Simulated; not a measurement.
# InH, PBE: a self-consistent calculation at fixed positions

Program: an electronic-structure code (development build), plane waves with its own PAW datasets. The cell is a known structure type with other elements put in, at an estimated volume. It was generated, and needn't be a real material.

## Input

Lengths are in Å, energies in eV and positions fractional. Keys for the starting density, mixing and convergence are left out.

```yaml
crystal:
  lattice:
    - [0.0, 2.210579, 2.210579]
    - [2.210579, 0.0, 2.210579]
    - [2.210579, 2.210579, 0.0]
  atoms:
    - { symbol: In, position: [0.5, 0.5, 0.5] }
    - { symbol: H, position: [0.0, 0.0, 0.0] }
kpoints:
  mp_grid: { grid: [7, 7, 7], shift: [0.0, 0.0, 0.0] }
magnetization:
  spin_polarized: false
scf:
  occupations: { method: gaussian, width: 0.0808 }
  lower_state_search: "off"
hamiltonian:
  pseudopotentials: { kind: paw }
  xc: pbe
basis:
  ecutwfc: 420
```

## Result

- Free energy: -5611.9552 eV per cell, -2805.9776 eV per atom (its zero depends on the PAW datasets)
- Energy extrapolated to zero smearing: -5611.9530 eV per cell
- Valence electrons: 14
- k-points at the start of the run: 20
- Spin: not polarised

Electrons near each atom are the smooth valence density's integral over a sphere (radii in Å: In 1.40, H 0.66). The spheres may overlap, only waves up to 11 Å⁻¹ are summed, and the values aren't ionic charges.

| Atom | Electrons |
|---|---|
| In 1 | 11.66 |
| H 2 | 0.65 |

Long-wave Fourier components of the smooth valence density, as its integral over the cell times exp(-iG·r), in electrons:

| h k l | d, Å | Re | Im |
|---|---|---|---|
| 0 0 1 | 2.553 | -5.85 | 0.00 |
| 0 1 0 | 2.553 | -5.85 | 0.00 |
| 1 0 0 | 2.553 | -5.85 | 0.00 |
| 1 1 1 | 2.553 | -5.85 | 0.00 |
| 0 1 1 | 2.211 | 5.94 | 0.00 |
| 1 0 1 | 2.211 | 5.94 | 0.00 |
| 1 1 0 | 2.211 | 5.94 | 0.00 |
| 0 1 -1 | 1.563 | 3.35 | 0.00 |
| 1 0 -1 | 1.563 | 3.35 | 0.00 |
| 1 1 2 | 1.563 | 3.35 | 0.00 |
| 1 2 1 | 1.563 | 3.35 | 0.00 |
| 1 -1 0 | 1.563 | 3.35 | 0.00 |
| 2 1 1 | 1.563 | 3.35 | 0.00 |
| 0 1 2 | 1.333 | -1.95 | 0.00 |

This state isn't known to be the ground state.
